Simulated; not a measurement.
# N2Ag2O2C2, r2SCAN: a self-consistent calculation at fixed positions

Program: an electronic-structure code (development build), plane waves with its own PAW datasets. The cell is strained, with displaced atoms. It was generated, and needn't be a real material.

## Input

Lengths are in Å, energies in eV and positions fractional. Keys for the starting density, mixing and convergence are left out.

```yaml
crystal:
  lattice:
    - [5.422237, -0.010158, -0.004558]
    - [-0.011826, 6.307047, 0.014344]
    - [-0.002845, 0.00769, 3.384524]
  atoms:
    - { symbol: "N", position: [0.787553, 0.248451, 0.211036] }
    - { symbol: "N", position: [0.206953, 0.761731, 0.783645] }
    - { symbol: Ag, position: [0.996839, 0.997449, 0.001989] }
    - { symbol: Ag, position: [6.0e-05, 0.493575, 0.999336] }
    - { symbol: O, position: [0.374327, 0.250179, 0.445422] }
    - { symbol: O, position: [0.621409, 0.754045, 0.551894] }
    - { symbol: C, position: [0.572341, 0.249763, 0.327416] }
    - { symbol: C, position: [0.422531, 0.746808, 0.669319] }
kpoints:
  mp_grid: { grid: [4, 3, 5], shift: [0.0, 0.5, 0.0] }
magnetization:
  spin_polarized: false
scf:
  occupations: { method: cold, width: 0.0129 }
  lower_state_search: "off"
hamiltonian:
  pseudopotentials: { kind: paw }
  xc: r2scan
basis:
  ecutwfc: 500
```

## Result

- Free energy: -17614.7609 eV per cell, -2201.8451 eV per atom (its zero depends on the PAW datasets)
- Energy extrapolated to zero smearing: -17614.7609 eV per cell
- Valence electrons: 68
- k-points at the start of the run: 31
- Spin: not polarised

Electrons near each atom are the smooth valence density's integral over a sphere (radii in Å: N 1.02, Ag 1.40, O 0.95, C 1.06). The spheres may overlap, only waves up to 11 Å⁻¹ are summed, and the values aren't ionic charges.

| Atom | Electrons |
|---|---|
| N 1 | 5.40 |
| N 2 | 5.38 |
| Ag 3 | 18.16 |
| Ag 4 | 18.09 |
| O 5 | 6.08 |
| O 6 | 6.07 |
| C 7 | 5.69 |
| C 8 | 5.66 |

Long-wave Fourier components of the smooth valence density, as its integral over the cell times exp(-iG·r), in electrons:

| h k l | d, Å | Re | Im |
|---|---|---|---|
| 0 1 0 | 6.307 | 0.48 | -0.43 |
| 1 0 0 | 5.422 | 21.9 | 0.17 |
| 1 -1 0 | 4.119 | -3.25 | 0.45 |
| 1 1 0 | 4.104 | 3.33 | -0.13 |
| 0 0 1 | 3.385 | 17.8 | -0.18 |
| 0 2 0 | 3.154 | 5.50 | 2.08 |
| 0 1 1 | 2.988 | -13.2 | -0.47 |
| 0 1 -1 | 2.977 | 13.1 | -0.49 |
| 1 0 -1 | 2.873 | 26.4 | 0.38 |
| 1 0 1 | 2.869 | 38.1 | 0.53 |
| 1 -2 0 | 2.730 | 30.9 | -1.03 |
| 1 2 0 | 2.722 | 31.5 | 1.64 |
| 2 0 0 | 2.711 | 20.0 | 0.33 |
| 1 -1 -1 | 2.620 | -2.79 | 0.53 |

This state isn't known to be the ground state.
